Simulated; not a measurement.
# Fe3Si, r2SCAN: a self-consistent calculation at fixed positions

Program: an electronic-structure code (development build), plane waves with its own PAW datasets. The cell is a known structure type with other elements put in, at an estimated volume. It was generated, and needn't be a real material.

## Input

Lengths are in Å, energies in eV and positions fractional. Keys for the starting density, mixing and convergence are left out.

```yaml
crystal:
  lattice:
    - [0.0, 2.735046, 2.735046]
    - [2.735046, 0.0, 2.735046]
    - [2.735046, 2.735046, 0.0]
  atoms:
    - { symbol: Fe, position: [0.5, 0.5, 0.5] }
    - { symbol: Fe, position: [0.25, 0.25, 0.25] }
    - { symbol: Fe, position: [0.75, 0.75, 0.75] }
    - { symbol: Si, position: [0.0, 0.0, 0.0] }
kpoints:
  mp_grid: { grid: [6, 6, 6], shift: [0.0, 0.0, 0.0] }
magnetization:
  spin_polarized: false
scf:
  occupations: { method: fermi_dirac }
  lower_state_search: "off"
hamiltonian:
  pseudopotentials: { kind: paw }
  xc: r2scan
basis:
  ecutwfc: 500
```

## Result

- Free energy: -14095.6247 eV per cell, -3523.9062 eV per atom (its zero depends on the PAW datasets)
- Energy extrapolated to zero smearing: -14095.5072 eV per cell
- Valence electrons: 52
- k-points at the start of the run: 16
- Spin: not polarised

Electrons near each atom are the smooth valence density's integral over a sphere (radii in Å: Fe 1.40, Si 1.40). The spheres may overlap, only waves up to 11 Å⁻¹ are summed, and the values aren't ionic charges.

| Atom | Electrons |
|---|---|
| Fe 1 | 16.47 |
| Fe 2 | 16.54 |
| Fe 3 | 16.54 |
| Si 4 | 4.15 |

Long-wave Fourier components of the smooth valence density, as its integral over the cell times exp(-iG·r), in electrons:

| h k l | d, Å | Re | Im |
|---|---|---|---|
| 0 0 1 | 3.158 | -10.6 | 0.00 |
| 0 1 0 | 3.158 | -10.6 | 0.00 |
| 1 0 0 | 3.158 | -10.6 | 0.00 |
| 1 1 1 | 3.158 | -10.6 | 0.00 |
| 0 1 1 | 2.735 | -10.1 | 0.00 |
| 1 0 1 | 2.735 | -10.1 | 0.00 |
| 1 1 0 | 2.735 | -10.1 | 0.00 |
| 1 2 1 | 1.934 | 24.2 | 0.00 |
| 2 1 1 | 1.934 | 24.2 | 0.00 |
| 0 1 -1 | 1.934 | 24.2 | 0.00 |
| 1 0 -1 | 1.934 | 24.2 | 0.00 |
| 1 1 2 | 1.934 | 24.2 | 0.00 |
| 1 -1 0 | 1.934 | 24.2 | 0.00 |
| 0 1 2 | 1.649 | -6.95 | 0.00 |

This state isn't known to be the ground state.
